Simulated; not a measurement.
# Zn2Al4Se8, revPBE: a self-consistent calculation at fixed positions

Program: an electronic-structure code (development build), plane waves with its own PAW datasets. The cell is a slab in vacuum. It was generated, and needn't be a real material.

## Input

Lengths are in Å, energies in eV and positions fractional. Keys for the starting density, mixing and convergence are left out.

```yaml
crystal:
  lattice:
    - [5.505553, 0.0, 0.0]
    - [-2.583103, 6.218963, 0.0]
    - [0.0, 0.0, 26.29563571]
  atoms:
    - { symbol: Zn, position: [0.127116, 0.236418, 0.42428576] }
    - { symbol: Zn, position: [0.328615, 0.615709, 0.60095978] }
    - { symbol: Al, position: [0.81351, 0.597463, 0.36869459] }
    - { symbol: Al, position: [0.037493, 0.026356, 0.55776343] }
    - { symbol: Se, position: [0.331171, 0.118193, 0.48849457] }
    - { symbol: Se, position: [0.547046, 0.52572, 0.67675244] }
    - { symbol: Se, position: [0.437411, 0.327481, 0.34432744] }
    - { symbol: Se, position: [0.625058, 0.696897, 0.52819606] }
    - { symbol: Se, position: [0.689336, 0.911149, 0.38758986] }
    - { symbol: Se, position: [0.926082, 0.297807, 0.57761318] }
    - { symbol: Se, position: [0.031618, 0.507608, 0.43971488] }
    - { symbol: Se, position: [0.240895, 0.913349, 0.62892323] }
    - { symbol: Al, position: [0.490457, 0.022287, 0.32324756] }
    - { symbol: Al, position: [0.744589, 0.389817, 0.50487416] }
kpoints:
  mp_grid: { grid: [4, 3, 1], shift: [0.5, 0.5, 0.0] }
magnetization:
  spin_polarized: false
scf:
  occupations: { method: gaussian, width: 0.2082 }
  lower_state_search: "off"
hamiltonian:
  pseudopotentials: { kind: paw }
  xc: revpbe
efield:
  axis: 3
  dipole_correction: true
  amplitude: -0.16
basis:
  ecutwfc: 420
```

## Result

- Free energy: -52594.8665 eV per cell, -3756.7762 eV per atom (its zero depends on the PAW datasets)
- Energy extrapolated to zero smearing: -52594.7627 eV per cell
- Valence electrons: 164
- k-points at the start of the run: 6
- Spin: not polarised

Electrons near each atom are the smooth valence density's integral over a sphere (radii in Å: Zn 1.40, Al 1.40, Se 1.40). The spheres may overlap, only waves up to 11 Å⁻¹ are summed, and the values aren't ionic charges.

| Atom | Electrons |
|---|---|
| Zn 1 | 11.55 |
| Zn 2 | 11.36 |
| Al 3 | 2.09 |
| Al 4 | 2.36 |
| Se 5 | 15.26 |
| Se 6 | 14.64 |
| Se 7 | 15.26 |
| Se 8 | 15.08 |
| Se 9 | 15.09 |
| Se 10 | 15.26 |
| Se 11 | 15.40 |
| Se 12 | 14.92 |
| Al 13 | 2.10 |
| Al 14 | 2.41 |

Long-wave Fourier components of the smooth valence density, as its integral over the cell times exp(-iG·r), in electrons:

| h k l | d, Å | Re | Im |
|---|---|---|---|
| 0 0 1 | 26.296 | -129 | 3.57 |
| 0 0 2 | 13.148 | 49.7 | -2.31 |
| 0 0 3 | 8.765 | 16.0 | -2.48 |
| 0 0 4 | 6.574 | -35.0 | 5.08 |
| 0 1 0 | 6.219 | -15.5 | -8.65 |
| 0 1 1 | 6.052 | -8.80 | -2.03 |
| 0 1 -1 | 6.052 | 26.8 | 17.0 |
| 0 1 2 | 5.622 | 24.6 | 3.61 |
| 0 1 -2 | 5.622 | -19.1 | -14.0 |
| 0 0 5 | 5.259 | 18.1 | -2.71 |
| 1 0 0 | 5.084 | -18.2 | -15.1 |
| 0 1 3 | 5.072 | -17.2 | 3.49 |
| 0 1 -3 | 5.072 | 5.28 | 4.12 |
| 1 0 1 | 4.992 | 12.4 | 9.68 |

This state isn't known to be the ground state.
